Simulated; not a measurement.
# CuH2, revPBE0: a self-consistent calculation at fixed positions

Program: an electronic-structure code (development build), plane waves with its own PAW datasets. The system is an isolated atom, molecule or cluster in a periodic box.

## Input

Lengths are in Å, energies in eV and positions fractional. Keys for the starting density, mixing and convergence are left out.

```yaml
crystal:
  lattice:
    - [13.679511, 0.0, 0.0]
    - [0.0, 13.679511, 0.0]
    - [0.0, 0.0, 13.679511]
  atoms:
    - { symbol: Cu, position: [0.5, 0.5, 0.5] }
    - { symbol: H, position: [0.597313728, 0.5, 0.567509503] }
    - { symbol: H, position: [0.402686272, 0.5, 0.567509503] }
kpoints:
  mp_grid: { grid: [1, 1, 1], shift: [0, 0, 0] }
magnetization:
  spin_polarized: false
scf:
  occupations: { method: fermi_dirac, width: 0.0931 }
hamiltonian:
  pseudopotentials: { kind: paw }
  xc: revpbe0
basis:
  ecutwfc: 420
```

## Result

- Free energy: -6654.8427 eV per cell, -2218.2809 eV per atom (its zero depends on the PAW datasets)
- Valence electrons: 21
- k-points at the start of the run: 1
- Spin: not polarised

Electrons near each atom are the smooth valence density's integral over a sphere (radii in Å: Cu 1.40, H 0.66). The spheres may overlap, only waves up to 11 Å⁻¹ are summed, and the values aren't ionic charges.

| Atom | Electrons |
|---|---|
| Cu 1 | 18.28 |
| H 2 | 0.58 |
| H 3 | 0.58 |

Long-wave Fourier components of the smooth valence density, as its integral over the cell times exp(-iG·r), in electrons:

| h k l | d, Å | Re | Im |
|---|---|---|---|
| 0 0 1 | 13.680 | -20.5 | 0.99 |
| 0 1 0 | 13.680 | -20.7 | 0.00 |
| 1 0 0 | 13.680 | -20.2 | 0.00 |
| 0 1 1 | 9.673 | 20.2 | -0.96 |
| 0 1 -1 | 9.673 | 20.2 | 0.96 |
| 1 0 1 | 9.673 | 19.8 | -0.81 |
| 1 0 -1 | 9.673 | 19.8 | 0.81 |
| 1 1 0 | 9.673 | 19.9 | 0.00 |
| 1 -1 0 | 9.673 | 19.9 | 0.00 |
| 1 1 1 | 7.898 | -19.5 | 0.79 |
| 1 1 -1 | 7.898 | -19.5 | -0.79 |
| 1 -1 1 | 7.898 | -19.5 | 0.79 |
| 1 -1 -1 | 7.898 | -19.5 | -0.79 |
| 0 0 2 | 6.840 | 19.1 | -1.67 |

This state isn't known to be the ground state.
